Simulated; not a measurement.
# Lu2, r2SCAN: a self-consistent calculation at fixed positions

Program: an electronic-structure code (development build), plane waves with its own PAW datasets. The cell is a known structure type with other elements put in, at an estimated volume. It was generated, and needn't be a real material.

## Input

Lengths are in Å, energies in eV and positions fractional. Keys for the starting density, mixing and convergence are left out.

```yaml
crystal:
  lattice:
    - [1.80528785, 3.09255568, -0.03772861]
    - [-1.81776925, 3.09976169, -0.03977971]
    - [0.00325391, -0.07099259, 5.64746022]
  atoms:
    - { symbol: Lu, position: [0.260017, 0.424889, 0.280999] }
    - { symbol: Lu, position: [0.638786, 0.734468, 0.773156] }
kpoints:
  mp_grid: { grid: [6, 6, 3], shift: [0.5, 0.0, 0.5] }
magnetization:
  spin_polarized: false
scf:
  occupations: { method: fermi_dirac }
  lower_state_search: "off"
hamiltonian:
  pseudopotentials: { kind: paw }
  xc: r2scan
basis:
  ecutwfc: 500
```

## Result

- Free energy: -29487.3798 eV per cell, -14743.6899 eV per atom (its zero depends on the PAW datasets)
- Energy extrapolated to zero smearing: -29487.3270 eV per cell
- Valence electrons: 50
- k-points at the start of the run: 54
- Spin: not polarised

Electrons near each atom are the smooth valence density's integral over a sphere (radii in Å: Lu 1.40). The spheres may overlap, only waves up to 11 Å⁻¹ are summed, and the values aren't ionic charges.

| Atom | Electrons |
|---|---|
| Lu 1 | 22.76 |
| Lu 2 | 22.76 |

Long-wave Fourier components of the smooth valence density, as its integral over the cell times exp(-iG·r), in electrons:

| h k l | d, Å | Re | Im |
|---|---|---|---|
| 0 0 1 | 5.646 | -1.08 | 0.18 |
| 0 1 0 | 3.132 | -17.3 | 9.47 |
| 1 0 0 | 3.122 | -12.4 | -4.07 |
| 1 1 0 | 3.095 | -19.1 | 3.53 |
| 0 0 2 | 2.823 | -31.0 | 11.0 |
| 0 1 -1 | 2.755 | 25.8 | -8.85 |
| 1 0 -1 | 2.745 | 26.8 | 14.2 |
| 1 1 -1 | 2.743 | -26.4 | 0.33 |
| 0 1 1 | 2.723 | -20.5 | 16.3 |
| 1 0 1 | 2.718 | -29.3 | -4.36 |
| 1 1 1 | 2.686 | 25.3 | -9.31 |
| 1 1 -2 | 2.112 | 15.8 | 2.51 |
| 0 1 -2 | 2.111 | 13.8 | -2.23 |
| 1 0 -2 | 2.106 | 6.90 | 5.33 |

This state isn't known to be the ground state.
